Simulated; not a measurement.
# Y2C2I2, r2SCAN: a self-consistent calculation at fixed positions

Program: an electronic-structure code (development build), plane waves with its own PAW datasets. The cell is strained, with displaced atoms. It was generated, and needn't be a real material.

## Input

Lengths are in Å, energies in eV and positions fractional. Keys for the starting density, mixing and convergence are left out.

```yaml
crystal:
  lattice:
    - [0.017108, 3.828062, 0.086023]
    - [3.625029, -1.898158, 0.020132]
    - [0.36528, -0.228972, -10.229687]
  atoms:
    - { symbol: "Y", position: [0.158285, 0.296629, 0.865978] }
    - { symbol: "Y", position: [0.850818, 0.695381, 0.139029] }
    - { symbol: C, position: [0.418212, 0.844679, 0.972637] }
    - { symbol: C, position: [0.576932, 0.153223, 0.029169] }
    - { symbol: I, position: [0.166948, 0.337131, 0.329923] }
    - { symbol: I, position: [0.814905, 0.654042, 0.670264] }
kpoints:
  mp_grid: { grid: [5, 5, 2], shift: [0.0, 0.5, 0.0] }
magnetization:
  spin_polarized: false
scf:
  occupations: { method: cold, width: 0.0385 }
  lower_state_search: "off"
hamiltonian:
  pseudopotentials: { kind: paw }
  xc: r2scan
basis:
  ecutwfc: 500
```

## Result

- Free energy: -23284.8043 eV per cell, -3880.8007 eV per atom (its zero depends on the PAW datasets)
- Energy extrapolated to zero smearing: -23284.8040 eV per cell
- Valence electrons: 64
- k-points at the start of the run: 26
- Spin: not polarised

Electrons near each atom are the smooth valence density's integral over a sphere (radii in Å: Y 1.40, C 1.06, I 1.40). The spheres may overlap, only waves up to 11 Å⁻¹ are summed, and the values aren't ionic charges.

| Atom | Electrons |
|---|---|
| Y 1 | 8.96 |
| Y 2 | 8.97 |
| C 3 | 4.37 |
| C 4 | 4.38 |
| I 5 | 15.21 |
| I 6 | 15.20 |

Long-wave Fourier components of the smooth valence density, as the integral over the cell of the density times exp(-iG·r), in electrons:

| h k l | d, Å | Re | Im |
|---|---|---|---|
| 0 0 1 | 10.227 | 5.27 | -0.24 |
| 0 0 2 | 5.113 | -10.9 | 0.00 |
| 0 1 0 | 3.633 | -13.8 | -0.43 |
| 0 1 1 | 3.444 | -2.62 | -0.23 |
| 0 0 3 | 3.409 | 17.0 | 0.36 |
| 0 1 -1 | 3.404 | 15.0 | 0.22 |
| 1 0 0 | 3.399 | 12.1 | 0.30 |
| 1 -1 0 | 3.371 | 13.6 | -0.10 |
| 1 0 -1 | 3.256 | 4.46 | 0.65 |
| 1 -1 -1 | 3.248 | -14.3 | -1.15 |
| 1 0 1 | 3.196 | -14.1 | -1.75 |
| 1 -1 1 | 3.157 | 3.71 | 0.46 |
| 0 1 2 | 2.988 | 31.3 | 0.46 |
| 0 1 -2 | 2.936 | -13.5 | -0.69 |

This state isn't known to be the ground state.
